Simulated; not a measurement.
# CaO, r2SCAN: a self-consistent calculation at fixed positions

Program: an electronic-structure code (development build), plane waves with its own PAW datasets. The cell matches entry 9006721 of the Crystallography Open Database, at 0.968 times its volume per atom.

## Input

Lengths are in Å, energies in eV and positions fractional. Keys for the starting density, mixing and convergence are left out.

```yaml
crystal:
  lattice:
    - [0.0, 2.42730212, 2.42730212]
    - [2.42730212, 0.0, 2.42730212]
    - [2.42730212, 2.42730212, 0.0]
  atoms:
    - { symbol: Ca, position: [0.0, 0.0, 0.0] }
    - { symbol: O, position: [0.5, 0.5, 0.5] }
kpoints:
  mp_grid: { grid: [6, 6, 6], shift: [0.0, 0.0, 0.0] }
magnetization:
  spin_polarized: false
scf:
  occupations: { method: fermi_dirac }
  lower_state_search: "off"
hamiltonian:
  pseudopotentials: { kind: paw }
  xc: r2scan
basis:
  ecutwfc: 500
```

## Result

- Free energy: -2394.0807 eV per cell, -1197.0403 eV per atom (its zero depends on the PAW datasets)
- Energy extrapolated to zero smearing: -2394.0807 eV per cell
- Valence electrons: 16
- k-points at the start of the run: 16
- Spin: not polarised

Electrons near each atom are the smooth valence density's integral over a sphere (radii in Å: Ca 1.40, O 0.95). The spheres may overlap, only waves up to 11 Å⁻¹ are summed, and the values aren't ionic charges.

| Atom | Electrons |
|---|---|
| Ca 1 | 8.59 |
| O 2 | 5.68 |

Long-wave Fourier components of the smooth valence density, as its integral over the cell times exp(-iG·r), in electrons:

| h k l | d, Å | Re | Im |
|---|---|---|---|
| 0 0 1 | 2.803 | 0.94 | 0.00 |
| 0 1 0 | 2.803 | 0.94 | 0.00 |
| 1 0 0 | 2.803 | 0.94 | 0.00 |
| 1 1 1 | 2.803 | 0.94 | 0.00 |
| 0 1 1 | 2.427 | 8.51 | 0.00 |
| 1 0 1 | 2.427 | 8.51 | 0.00 |
| 1 1 0 | 2.427 | 8.51 | 0.00 |
| 1 2 1 | 1.716 | 5.03 | 0.00 |
| 2 1 1 | 1.716 | 5.03 | 0.00 |
| 0 1 -1 | 1.716 | 5.03 | 0.00 |
| 1 0 -1 | 1.716 | 5.03 | 0.00 |
| 1 1 2 | 1.716 | 5.03 | 0.00 |
| 1 -1 0 | 1.716 | 5.03 | 0.00 |
| 0 1 2 | 1.464 | 0.23 | 0.00 |

This state isn't known to be the ground state.
